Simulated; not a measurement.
# La2Fe2Ge6H3SI, PBE: a self-consistent calculation at fixed positions

Program: an electronic-structure code (development build), plane waves with its own PAW datasets. The cell is a stack of two films. It was generated, and needn't be a real material.

## Input

Lengths are in Å, energies in eV and positions fractional. Keys for the starting density, mixing and convergence are left out.

```yaml
crystal:
  lattice:
    - [4.39241, -0.02516, -7.7e-05]
    - [0.02516, -4.353878, 0.020506]
    - [-0.000271, -0.072186, 15.476539]
  atoms:
    - { symbol: La, position: [0.639767, 0.818139, 0.047324] }
    - { symbol: La, position: [0.127146, 0.391075, 0.380472] }
    - { symbol: Fe, position: [0.667519, 0.847174, 0.269354] }
    - { symbol: Fe, position: [0.128197, 0.349575, 0.618002] }
    - { symbol: Ge, position: [0.137301, 0.33839, 0.102061] }
    - { symbol: Ge, position: [0.664148, 0.861766, 0.434241] }
    - { symbol: Ge, position: [0.153138, 0.814539, 0.216806] }
    - { symbol: Ge, position: [0.650895, 0.350195, 0.547752] }
    - { symbol: Ge, position: [0.628626, 0.33592, 0.210743] }
    - { symbol: Ge, position: [0.16873, 0.854992, 0.542634] }
    - { symbol: H, position: [0.525322, 0.544375, 0.755628] }
    - { symbol: H, position: [0.978408, 0.509515, 0.890271] }
    - { symbol: H, position: [0.043798, 0.085811, 0.749451] }
    - { symbol: S, position: [0.115872, 0.504111, 0.760603] }
    - { symbol: I, position: [0.532791, 0.049809, 0.898842] }
kpoints:
  mp_grid: { grid: [4, 4, 2], shift: [0.5, 0.0, 0.5] }
magnetization:
  spin_polarized: false
scf:
  occupations: { method: fermi_dirac }
  lower_state_search: "off"
hamiltonian:
  pseudopotentials: { kind: paw }
  xc: pbe
basis:
  ecutwfc: 420
```

## Result

- Free energy: -55692.0653 eV per cell, -3712.8044 eV per atom (its zero depends on the PAW datasets)
- Energy extrapolated to zero smearing: -55691.9022 eV per cell
- Valence electrons: 164
- k-points at the start of the run: 16
- Spin: not polarised

Electrons near each atom are the smooth valence density's integral over a sphere (radii in Å: La 1.40, Fe 1.40, Ge 1.40, H 0.66, S 1.32, I 1.40). The spheres may overlap, only waves up to 11 Å⁻¹ are summed, and the values aren't ionic charges.

| Atom | Electrons |
|---|---|
| La 1 | 8.41 |
| La 2 | 8.21 |
| Fe 3 | 16.00 |
| Fe 4 | 15.75 |
| Ge 5 | 12.85 |
| Ge 6 | 12.94 |
| Ge 7 | 13.06 |
| Ge 8 | 12.88 |
| Ge 9 | 13.03 |
| Ge 10 | 12.88 |
| H 11 | 0.48 |
| H 12 | 0.49 |
| H 13 | 0.49 |
| S 14 | 5.10 |
| I 15 | 15.25 |

Long-wave Fourier components of the smooth valence density, as its integral over the cell times exp(-iG·r), in electrons:

| h k l | d, Å | Re | Im |
|---|---|---|---|
| 0 0 1 | 15.476 | -18.4 | -29.9 |
| 0 0 2 | 7.738 | 3.70 | -19.3 |
| 0 0 3 | 5.159 | -22.1 | 34.9 |
| 1 0 0 | 4.392 | -6.82 | 1.82 |
| 0 1 0 | 4.354 | 5.36 | -2.45 |
| 1 0 -1 | 4.225 | -25.8 | -5.08 |
| 1 0 1 | 4.225 | 4.27 | 6.32 |
| 0 1 1 | 4.201 | 25.9 | -9.67 |
| 0 1 -1 | 4.181 | -10.9 | 1.90 |
| 0 0 4 | 3.869 | 1.68 | -4.28 |
| 1 0 -2 | 3.820 | 19.1 | 22.8 |
| 1 0 2 | 3.820 | -25.3 | -24.7 |
| 0 1 2 | 3.809 | -13.9 | 19.0 |
| 0 1 -2 | 3.779 | 24.0 | -31.2 |

This state isn't known to be the ground state.
